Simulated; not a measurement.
# F6TiRb2K, PBE +U: a self-consistent calculation at fixed positions

Program: an electronic-structure code (development build), plane waves with its own PAW datasets. The cell is strained, with displaced atoms. It was generated, and needn't be a real material.

## Input

Lengths are in Å, energies in eV and positions fractional. Keys for the starting density, mixing and convergence are left out.

```yaml
crystal:
  lattice:
    - [0.042835, 4.73747, 4.53085]
    - [4.837611, 0.179194, 4.394491]
    - [4.805643, 4.569142, 0.211162]
  atoms:
    - { symbol: F, position: [0.768172, 0.170908, 0.231173] }
    - { symbol: F, position: [0.207439, 0.812813, 0.201066] }
    - { symbol: F, position: [0.206171, 0.761125, 0.784988] }
    - { symbol: F, position: [0.780589, 0.224505, 0.791807] }
    - { symbol: F, position: [0.216316, 0.22039, 0.785925] }
    - { symbol: F, position: [0.779123, 0.779617, 0.193101] }
    - { symbol: Ti, position: [0.998718, 0.008527, 0.003603] }
    - { symbol: Rb, position: [0.219299, 0.26647, 0.280568] }
    - { symbol: Rb, position: [0.745702, 0.777491, 0.739331] }
    - { symbol: K, position: [0.496978, 0.479272, 0.525223] }
kpoints:
  mp_grid: { grid: [4, 4, 4], shift: [0.5, 0.5, 0.5] }
magnetization:
  spin_polarized: true
scf:
  occupations: { method: fermi_dirac }
hamiltonian:
  pseudopotentials: { kind: paw }
  xc: pbe
  hubbard:
    projectors: all-electron-ortho-atomic
    sites: [{ species: Ti, l: d, u_eff: 3.57 }]
    double_counting: amf
basis:
  ecutwfc: 420
```

## Result

- Free energy: -15436.4765 eV per cell, -1543.6477 eV per atom (its zero depends on the PAW datasets)
- Energy extrapolated to zero smearing: -15436.4765 eV per cell
- Valence electrons: 81
- k-points at the start of the run: 32
- Spin: collinear
- Total spin moment of the cell: about 1.0 μB

Electrons near each atom are the smooth valence density's integral over a sphere (radii in Å: F 0.96, Ti 1.40, Rb 1.40, K 1.40). The spheres may overlap, only waves up to 11 Å⁻¹ are summed, and the values aren't ionic charges. The spin moments are the program's own, from other spheres that don't overlap.

| Atom | Electrons | Spin moment, μB |
|---|---|---|
| F 1 | 6.74 | 0.03 |
| F 2 | 6.74 | 0.02 |
| F 3 | 6.68 | 0.01 |
| F 4 | 6.73 | 0.01 |
| F 5 | 6.76 | 0.02 |
| F 6 | 6.72 | 0.01 |
| Ti 7 | 11.93 | 0.62 |
| Rb 8 | 7.43 | 0.00 |
| Rb 9 | 7.44 | 0.00 |
| K 10 | 7.90 | 0.00 |

Eigenvalues of the Hubbard occupation matrices (spin up; spin down):

- Ti 7 3d: 0.10 0.11 0.18 0.20 0.99; 0.09 0.11 0.12 0.19 0.21

Long-wave Fourier components of the smooth valence density, as the integral over the cell of the density times exp(-iG·r), in electrons:

| h k l | d, Å | Re | Im |
|---|---|---|---|
| 1 1 1 | 5.443 | 10.3 | 0.26 |
| 1 0 0 | 5.376 | 11.9 | 0.43 |
| 0 1 0 | 5.147 | 12.6 | -1.05 |
| 0 0 1 | 5.099 | 10.6 | 1.26 |
| 0 1 1 | 4.800 | 18.1 | -0.67 |
| 1 0 1 | 4.553 | 18.1 | -0.88 |
| 1 1 0 | 4.347 | 16.7 | 3.42 |
| 1 1 2 | 3.305 | 13.0 | -3.04 |
| 1 -1 0 | 3.301 | 13.5 | 2.12 |
| 2 1 1 | 3.274 | 12.0 | 2.62 |
| 1 2 1 | 3.248 | 13.3 | -9.65 |
| 1 0 -1 | 3.196 | 12.2 | 1.98 |
| 0 1 -1 | 3.029 | 11.9 | 5.48 |
| 1 2 2 | 2.890 | -2.86 | -3.83 |

This state isn't known to be the ground state.
